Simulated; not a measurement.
# Rb2O2, PBE: a self-consistent calculation at fixed positions

Program: an electronic-structure code (development build), plane waves with its own PAW datasets. The cell matches entry 9008990 of the Crystallography Open Database, at 0.994 times its volume per atom.

## Input

Lengths are in Å, energies in eV and positions fractional. Keys for the starting density, mixing and convergence are left out.

```yaml
crystal:
  lattice:
    - [-2.096287, 3.530404, 2.985499]
    - [4.192573, 0.0, 0.0]
    - [2.096287, 3.530404, -2.985499]
  atoms:
    - { symbol: Rb, position: [0.25, 0.0, 0.25] }
    - { symbol: Rb, position: [0.75, 0.0, 0.75] }
    - { symbol: O, position: [0.375, 0.375, 0.625] }
    - { symbol: O, position: [0.625, 0.625, 0.375] }
kpoints:
  mp_grid: { grid: [4, 5, 4], shift: [0.5, 0.0, 0.5] }
magnetization:
  spin_polarized: false
scf:
  occupations: { method: fermi_dirac, width: 0.1222 }
  lower_state_search: "off"
hamiltonian:
  pseudopotentials: { kind: paw }
  xc: pbe
basis:
  ecutwfc: 420
```

## Result

- Free energy: -7668.5446 eV per cell, -1917.1361 eV per atom (its zero depends on the PAW datasets)
- Energy extrapolated to zero smearing: -7668.5445 eV per cell
- Valence electrons: 30
- k-points at the start of the run: 26
- Spin: not polarised

Electrons near each atom are the smooth valence density's integral over a sphere (radii in Å: Rb 1.40, O 0.95). The spheres may overlap, only waves up to 11 Å⁻¹ are summed, and the values aren't ionic charges.

| Atom | Electrons |
|---|---|
| Rb 1 | 7.51 |
| Rb 2 | 7.51 |
| O 3 | 5.62 |
| O 4 | 5.62 |

Long-wave Fourier components of the smooth valence density, as its integral over the cell times exp(-iG·r), in electrons:

| h k l | d, Å | Re | Im |
|---|---|---|---|
| 0 0 1 | 4.559 | -7.69 | 0.00 |
| 1 0 0 | 4.559 | -7.69 | 0.00 |
| 0 1 1 | 3.605 | 9.95 | 0.00 |
| 1 -1 0 | 3.605 | 9.95 | 0.00 |
| 1 0 1 | 3.530 | -0.34 | 0.00 |
| 0 1 0 | 3.431 | 3.06 | 0.00 |
| 1 -1 -1 | 3.431 | 3.06 | 0.00 |
| 1 0 -1 | 2.986 | 7.86 | 0.00 |
| 0 1 2 | 2.461 | -11.3 | 0.00 |
| 1 1 1 | 2.461 | -11.3 | 0.00 |
| 1 -1 1 | 2.461 | -11.3 | 0.00 |
| 2 -1 0 | 2.461 | -11.3 | 0.00 |
| 1 -1 -2 | 2.299 | -0.21 | 0.00 |
| 2 -1 -1 | 2.299 | -0.21 | 0.00 |

This state isn't known to be the ground state.
